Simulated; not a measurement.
# YCl4, r2SCAN: a self-consistent calculation at fixed positions

Program: an electronic-structure code (development build), plane waves with its own PAW datasets. The system is an isolated atom, molecule or cluster in a periodic box.

## Input

Lengths are in Å, energies in eV and positions fractional. Keys for the starting density, mixing and convergence are left out.

```yaml
crystal:
  lattice:
    - [11.81148, 0.0, 0.0]
    - [0.0, 11.771665, 0.0]
    - [0.0, 0.0, 12.102089]
  atoms:
    - { symbol: "Y", position: [0.519833331, 0.449251643, 0.486758584] }
    - { symbol: Cl, position: [0.332185467, 0.333308992, 0.444198094] }
    - { symbol: Cl, position: [0.667814533, 0.416043218, 0.324208642] }
    - { symbol: Cl, position: [0.608636947, 0.374127104, 0.675791358] }
    - { symbol: Cl, position: [0.474101355, 0.666691008, 0.503840032] }
kpoints:
  mp_grid: { grid: [1, 1, 1], shift: [0.0, 0.0, 0.0] }
magnetization:
  spin_polarized: false
scf:
  occupations: { method: fermi_dirac }
  lower_state_search: "off"
hamiltonian:
  pseudopotentials: { kind: paw }
  xc: r2scan
total_charge: 1
basis:
  ecutwfc: 500
```

## Result

- Free energy: -8192.8503 eV per cell, -1638.5701 eV per atom (its zero depends on the PAW datasets)
- Energy extrapolated to zero smearing: -8192.6043 eV per cell
- Valence electrons: 38
- k-points at the start of the run: 1
- Spin: not polarised

Electrons near each atom are the smooth valence density's integral over a sphere (radii in Å: Y 1.40, Cl 1.28). The spheres may overlap, only waves up to 11 Å⁻¹ are summed, and the values aren't ionic charges.

| Atom | Electrons |
|---|---|
| Y 1 | 8.64 |
| Cl 2 | 6.00 |
| Cl 3 | 6.00 |
| Cl 4 | 5.99 |
| Cl 5 | 6.01 |

Long-wave Fourier components of the smooth valence density, as its integral over the cell times exp(-iG·r), in electrons:

| h k l | d, Å | Re | Im |
|---|---|---|---|
| 0 0 1 | 12.102 | -28.6 | -2.93 |
| 1 0 0 | 11.812 | -27.9 | 4.31 |
| 0 1 0 | 11.772 | -26.2 | -11.1 |
| 1 0 1 | 8.453 | 21.6 | 0.87 |
| 1 0 -1 | 8.453 | 22.4 | 0.68 |
| 0 1 1 | 8.438 | 18.3 | 8.68 |
| 0 1 -1 | 8.438 | 20.5 | 3.37 |
| 1 1 0 | 8.338 | 21.6 | -0.15 |
| 1 -1 0 | 8.338 | 17.5 | -10.6 |
| 1 1 1 | 6.866 | -15.9 | 0.29 |
| 1 1 -1 | 6.866 | -13.4 | -1.97 |
| 1 -1 1 | 6.866 | -16.4 | 1.39 |
| 1 -1 -1 | 6.866 | -15.5 | 5.59 |
| 0 0 2 | 6.051 | 11.7 | 4.88 |

This state isn't known to be the ground state.
